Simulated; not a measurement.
# As2P2Se2, a composed functional: a self-consistent calculation at fixed positions

Program: an electronic-structure code (development build), plane waves with its own PAW datasets. The cell is a known structure type with other elements put in, then strained and with its atoms displaced. It was generated, and needn't be a real material.

## Input

Lengths are in Å, energies in eV and positions fractional. Keys for the starting density, mixing and convergence are left out.

```yaml
crystal:
  lattice:
    - [-0.01755, 0.001393, 4.86885]
    - [3.470547, 0.018022, -0.012603]
    - [1.776142, 6.116433, -2.438945]
  atoms:
    - { symbol: As, position: [0.615836, 0.896099, 0.220499] }
    - { symbol: As, position: [0.387711, 0.147498, 0.777636] }
    - { symbol: P, position: [0.164622, 0.565264, 0.972307] }
    - { symbol: P, position: [0.778487, 0.558561, 0.990082] }
    - { symbol: Se, position: [0.26204, 0.803945, 0.454524] }
    - { symbol: Se, position: [0.790875, 0.171179, 0.593041] }
kpoints:
  mp_grid: { grid: [4, 5, 3], shift: [0.5, 0.5, 0.0] }
magnetization:
  spin_polarized: false
scf:
  occupations: { method: methfessel_paxton, width: 0.019 }
  lower_state_search: "off"
hamiltonian:
  pseudopotentials: { kind: paw }
  xc: { exchange: r2scan, correlation: pbesol }
basis:
  ecutwfc: 500
```

## Result

- Free energy: -22226.5883 eV per cell, -3704.4314 eV per atom (its zero depends on the PAW datasets)
- Energy extrapolated to zero smearing: -22226.5883 eV per cell
- Valence electrons: 72
- k-points at the start of the run: 30
- Spin: not polarised

Electrons near each atom are the smooth valence density's integral over a sphere (radii in Å: As 1.40, P 1.39, Se 1.40). The spheres may overlap, only waves up to 11 Å⁻¹ are summed, and the values aren't ionic charges.

| Atom | Electrons |
|---|---|
| As 1 | 13.90 |
| As 2 | 14.16 |
| P 3 | 4.92 |
| P 4 | 5.04 |
| Se 5 | 15.01 |
| Se 6 | 14.99 |

Long-wave Fourier components of the smooth valence density, as its integral over the cell times exp(-iG·r), in electrons:

| h k l | d, Å | Re | Im |
|---|---|---|---|
| 0 0 1 | 6.108 | -13.3 | 4.79 |
| 1 0 0 | 4.524 | -13.8 | 0.20 |
| 1 0 -1 | 4.522 | -8.24 | 0.29 |
| 0 1 1 | 3.348 | 13.6 | -1.20 |
| 0 1 0 | 3.329 | 20.1 | 0.33 |
| 1 0 1 | 3.124 | 1.30 | 3.85 |
| 1 0 -2 | 3.123 | -4.86 | -2.34 |
| 0 0 2 | 3.054 | -1.84 | -3.52 |
| 1 -1 -1 | 2.836 | 0.90 | -4.70 |
| 1 1 0 | 2.816 | -0.18 | 1.27 |
| 0 1 2 | 2.655 | -18.5 | 3.26 |
| 0 1 -1 | 2.628 | -27.0 | -0.67 |
| 1 -1 -2 | 2.580 | -24.0 | -1.80 |
| 1 1 1 | 2.566 | -24.2 | 5.26 |

This state isn't known to be the ground state.
